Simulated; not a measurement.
# SbNiEu, PBE: a self-consistent calculation at fixed positions

Program: an electronic-structure code (development build), plane waves with its own PAW datasets. The cell is a known structure type with other elements put in, then strained and with its atoms displaced. It was generated, and needn't be a real material.

## Input

Lengths are in Å, energies in eV and positions fractional. Keys for the starting density, mixing and convergence are left out.

```yaml
crystal:
  lattice:
    - [-0.005991, 3.144937, 3.110053]
    - [3.125411, 0.024408, 3.079654]
    - [3.194782, 3.183909, -0.044964]
  atoms:
    - { symbol: Sb, position: [0.008161, 0.000267, 0.995733] }
    - { symbol: Ni, position: [0.249596, 0.258266, 0.249313] }
    - { symbol: Eu, position: [0.488243, 0.507055, 0.495951] }
kpoints:
  mp_grid: { grid: [5, 5, 5], shift: [0.0, 0.5, 0.5] }
magnetization:
  spin_polarized: false
scf:
  occupations: { method: fermi_dirac }
  lower_state_search: "off"
hamiltonian:
  pseudopotentials: { kind: paw }
  xc: pbe
basis:
  ecutwfc: 420
```

## Result

- Free energy: -21086.3371 eV per cell, -7028.7790 eV per atom (its zero depends on the PAW datasets)
- Energy extrapolated to zero smearing: -21085.9460 eV per cell
- Valence electrons: 50
- k-points at the start of the run: 63
- Spin: not polarised

Electrons near each atom are the smooth valence density's integral over a sphere (radii in Å: Sb 1.40, Ni 1.38, Eu 1.40). The spheres may overlap, only waves up to 11 Å⁻¹ are summed, and the values aren't ionic charges.

| Atom | Electrons |
|---|---|
| Sb 1 | 13.28 |
| Ni 2 | 17.82 |
| Eu 3 | 14.94 |

Long-wave Fourier components of the smooth valence density, as the integral over the cell of the density times exp(-iG·r), in electrons:

| h k l | d, Å | Re | Im |
|---|---|---|---|
| 0 0 1 | 3.689 | -0.91 | -14.9 |
| 1 0 0 | 3.629 | -0.90 | -16.2 |
| 1 1 1 | 3.619 | -0.26 | 13.9 |
| 0 1 0 | 3.583 | -1.69 | -14.2 |
| 0 1 1 | 3.162 | 5.37 | 0.71 |
| 1 0 1 | 3.152 | 5.27 | 0.68 |
| 1 1 0 | 3.117 | 5.20 | 0.49 |
| 1 1 2 | 2.255 | 25.1 | 0.09 |
| 1 0 -1 | 2.247 | 25.1 | -0.20 |
| 0 1 -1 | 2.221 | 24.7 | -1.30 |
| 2 1 1 | 2.211 | 24.6 | -0.12 |
| 1 -1 0 | 2.210 | 24.6 | 1.09 |
| 1 2 1 | 2.194 | 24.4 | -1.20 |
| 0 1 2 | 1.928 | 0.49 | 10.3 |

This state isn't known to be the ground state. Spin polarisation was switched off, and a magnetic state may lie much lower.
